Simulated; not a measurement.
# Sn2LaRh2, PBE: a self-consistent calculation at fixed positions

Program: an electronic-structure code (development build), plane waves with its own PAW datasets. The cell is a known structure type with other elements put in, then strained and with its atoms displaced. It was generated, and needn't be a real material.

## Input

Lengths are in Å, energies in eV and positions fractional. Keys for the starting density, mixing and convergence are left out.

```yaml
crystal:
  lattice:
    - [-0.014135, 4.522612, -0.001941]
    - [4.498191, -0.014135, 0.013103]
    - [2.227063, 2.256455, -5.142753]
  atoms:
    - { symbol: Sn, position: [0.370788, 0.365228, 0.242908] }
    - { symbol: Sn, position: [0.59642, 0.632312, 0.777877] }
    - { symbol: La, position: [0.94491, 0.020911, 0.063913] }
    - { symbol: Rh, position: [0.741413, 0.297416, 0.45344], spin: 1, spin_axis: [-0.62104, 0.41089, -0.66745] }
    - { symbol: Rh, position: [0.227334, 0.686744, 0.543436], spin: 1, spin_axis: [0.55638, 0.38606, -0.7358] }
kpoints:
  mp_grid: { grid: [4, 4, 4], shift: [0.0, 0.5, 0.0] }
magnetization:
  noncollinear: true
  spin_orbit: false
scf:
  occupations: { method: fermi_dirac }
hamiltonian:
  pseudopotentials: { kind: paw }
  xc: pbe
basis:
  ecutwfc: 420
```

## Result

- Free energy: -31105.7908 eV per cell, -6221.1582 eV per atom (its zero depends on the PAW datasets)
- Energy extrapolated to zero smearing: -31105.7246 eV per cell
- Valence electrons: 73
- k-points at the start of the run: 32
- Spin: spinor wavefunctions, with every site's spin moment under 0.01 μB

Electrons near each atom are the smooth valence density's integral over a sphere (radii in Å: Sn 1.40, La 1.40, Rh 1.40). The spheres may overlap, only waves up to 11 Å⁻¹ are summed, and the values aren't ionic charges.

| Atom | Electrons |
|---|---|
| Sn 1 | 12.83 |
| Sn 2 | 12.65 |
| La 3 | 8.26 |
| Rh 4 | 16.40 |
| Rh 5 | 16.32 |

Long-wave Fourier components of the smooth valence density, as its integral over the cell times exp(-iG·r), in electrons:

| h k l | d, Å | Re | Im |
|---|---|---|---|
| 0 0 1 | 5.148 | -18.4 | -3.39 |
| 1 0 1 | 4.142 | -2.49 | -0.22 |
| 1 0 0 | 4.139 | -8.45 | 0.62 |
| 0 1 0 | 4.131 | -16.6 | -1.39 |
| 0 1 1 | 4.113 | -9.61 | -2.09 |
| 1 -1 0 | 3.199 | -0.67 | 2.62 |
| 1 1 1 | 3.179 | -0.77 | -3.57 |
| 0 1 -1 | 2.736 | 24.8 | 2.06 |
| 1 0 2 | 2.735 | 2.11 | -2.92 |
| 1 0 -1 | 2.733 | 4.37 | 3.13 |
| 1 -1 1 | 2.723 | 19.3 | 1.20 |
| 0 1 2 | 2.721 | 13.4 | -3.26 |
| 1 -1 -1 | 2.712 | 25.1 | 3.81 |
| 1 1 0 | 2.709 | 21.4 | 3.40 |

This state isn't known to be the ground state.
